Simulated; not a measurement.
# Ba2Zn2F8, PBEsol: a self-consistent calculation at fixed positions

Program: an electronic-structure code (development build), plane waves with its own PAW datasets. The cell is a known structure type with other elements put in, at an estimated volume. It was generated, and needn't be a real material.

## Input

Lengths are in Å, energies in eV and positions fractional. Keys for the starting density, mixing and convergence are left out.

```yaml
crystal:
  lattice:
    - [4.113459, 0.0, 0.0]
    - [2.05673, -7.230734, 0.0]
    - [0.0, 0.0, -5.804319]
  atoms:
    - { symbol: Ba, position: [0.85167, 0.29666, 0.4627] }
    - { symbol: Ba, position: [0.14833, 0.70334, 0.9627] }
    - { symbol: Zn, position: [0.41436, 0.17128, 0.0] }
    - { symbol: Zn, position: [0.58564, 0.82872, 0.5] }
    - { symbol: F, position: [0.30405, 0.3919, 0.195] }
    - { symbol: F, position: [0.69595, 0.6081, 0.695] }
    - { symbol: F, position: [0.33456, 0.33088, 0.7332] }
    - { symbol: F, position: [0.66544, 0.66912, 0.2332] }
    - { symbol: F, position: [0.47498, 0.05004, 0.31] }
    - { symbol: F, position: [0.52502, 0.94996, 0.81] }
    - { symbol: F, position: [0.9213, 0.1574, 0.0083] }
    - { symbol: F, position: [0.0787, 0.8426, 0.5083] }
kpoints:
  mp_grid: { grid: [5, 3, 3], shift: [0.0, 0.0, 0.5] }
magnetization:
  spin_polarized: false
scf:
  occupations: { method: fermi_dirac }
  lower_state_search: "off"
hamiltonian:
  pseudopotentials: { kind: paw }
  xc: pbesol
basis:
  ecutwfc: 420
```

## Result

- Free energy: -24705.3893 eV per cell, -2058.7824 eV per atom (its zero depends on the PAW datasets)
- Energy extrapolated to zero smearing: -24705.3893 eV per cell
- Valence electrons: 100
- k-points at the start of the run: 16
- Spin: not polarised

Electrons near each atom are the smooth valence density's integral over a sphere (radii in Å: Ba 1.40, Zn 1.40, F 0.96). The spheres may overlap, only waves up to 11 Å⁻¹ are summed, and the values aren't ionic charges.

| Atom | Electrons |
|---|---|
| Ba 1 | 7.35 |
| Ba 2 | 7.35 |
| Zn 3 | 11.97 |
| Zn 4 | 11.97 |
| F 5 | 6.73 |
| F 6 | 6.73 |
| F 7 | 6.73 |
| F 8 | 6.73 |
| F 9 | 6.73 |
| F 10 | 6.73 |
| F 11 | 6.70 |
| F 12 | 6.70 |

Long-wave Fourier components of the smooth valence density, as its integral over the cell times exp(-iG·r), in electrons:

| h k l | d, Å | Re | Im |
|---|---|---|---|
| 0 1 0 | 7.231 | 9.00 | 0.00 |
| 0 1 1 | 4.526 | -3.32 | -17.2 |
| 0 1 -1 | 4.526 | 3.32 | -17.2 |
| 1 0 0 | 3.957 | -21.7 | 0.00 |
| 1 1 0 | 3.957 | -21.7 | 0.00 |
| 0 2 0 | 3.615 | -16.6 | 0.00 |
| 1 0 1 | 3.269 | -0.23 | -11.7 |
| 1 0 -1 | 3.269 | 0.23 | -11.7 |
| 1 1 1 | 3.269 | 0.23 | 11.7 |
| 1 1 -1 | 3.269 | -0.23 | 11.7 |
| 1 2 0 | 3.129 | 5.59 | 0.00 |
| 1 -1 0 | 3.129 | 5.59 | 0.00 |
| 0 2 1 | 3.069 | -4.92 | -23.2 |
| 0 2 -1 | 3.069 | 4.92 | -23.2 |

This state isn't known to be the ground state.
